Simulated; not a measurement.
# Pb3Li8, a composed functional: a self-consistent calculation at fixed positions

Program: an electronic-structure code (development build), plane waves with its own PAW datasets. The cell is strained, with displaced atoms. It was generated, and needn't be a real material.

## Input

Lengths are in Å, energies in eV and positions fractional. Keys for the starting density, mixing and convergence are left out.

```yaml
crystal:
  lattice:
    - [4.767333, -0.051511, -0.000366]
    - [-2.428276, 4.189389, 0.10824]
    - [-2.399358, 1.69385, 10.46295]
  atoms:
    - { symbol: Pb, position: [0.021792, 0.965079, 0.992738] }
    - { symbol: Li, position: [0.22662, 0.759743, 0.809953] }
    - { symbol: Li, position: [0.738803, 0.284648, 0.177374] }
    - { symbol: Li, position: [0.350075, 0.665171, 0.100974] }
    - { symbol: Li, position: [0.623513, 0.253098, 0.933512] }
    - { symbol: Li, position: [0.049917, 0.979005, 0.225643] }
    - { symbol: Li, position: [0.937298, 0.117442, 0.743433] }
    - { symbol: Pb, position: [0.473337, 0.593286, 0.362831] }
    - { symbol: Pb, position: [0.57301, 0.48278, 0.626078] }
    - { symbol: Li, position: [0.201674, 0.849759, 0.530649] }
    - { symbol: Li, position: [0.869466, 0.218113, 0.464656] }
kpoints:
  mp_grid: { grid: [5, 5, 2], shift: [0.5, 0.5, 0.0] }
magnetization:
  spin_polarized: false
scf:
  occupations: { method: gaussian, width: 0.2058 }
  lower_state_search: "off"
hamiltonian:
  pseudopotentials: { kind: paw }
  xc: { exchange: r2scan, correlation: pbesol }
basis:
  ecutwfc: 500
```

## Result

- Free energy: -37453.8172 eV per cell, -3404.8925 eV per atom (its zero depends on the PAW datasets)
- Energy extrapolated to zero smearing: -37453.7987 eV per cell
- Valence electrons: 66
- k-points at the start of the run: 26
- Spin: not polarised

Electrons near each atom are the smooth valence density's integral over a sphere (radii in Å: Pb 1.40, Li 1.40). The spheres may overlap, only waves up to 11 Å⁻¹ are summed, and the values aren't ionic charges.

| Atom | Electrons |
|---|---|
| Pb 1 | 12.27 |
| Li 2 | 2.50 |
| Li 3 | 2.53 |
| Li 4 | 2.78 |
| Li 5 | 2.74 |
| Li 6 | 2.76 |
| Li 7 | 2.72 |
| Pb 8 | 12.19 |
| Pb 9 | 12.19 |
| Li 10 | 2.60 |
| Li 11 | 2.61 |

Long-wave Fourier components of the smooth valence density, as its integral over the cell times exp(-iG·r), in electrons:

| h k l | d, Å | Re | Im |
|---|---|---|---|
| 0 0 1 | 10.416 | -2.68 | -0.51 |
| 0 0 2 | 5.208 | 8.19 | -0.71 |
| 1 -1 -1 | 4.152 | -10.8 | -4.39 |
| 0 1 0 | 4.094 | -4.22 | 4.74 |
| 1 0 0 | 4.077 | -5.08 | 0.81 |
| 0 1 1 | 4.072 | 23.2 | -0.27 |
| 1 -1 0 | 4.007 | 18.3 | -1.56 |
| 1 0 -1 | 3.938 | 20.2 | -4.59 |
| 1 -1 -2 | 3.722 | 13.6 | -3.82 |
| 1 0 1 | 3.669 | 14.0 | -0.90 |
| 0 1 -1 | 3.593 | 14.0 | -1.22 |
| 0 1 2 | 3.550 | 3.57 | 3.61 |
| 0 0 3 | 3.472 | 14.8 | 1.85 |
| 1 -1 1 | 3.430 | 5.48 | -4.33 |

This state isn't known to be the ground state.
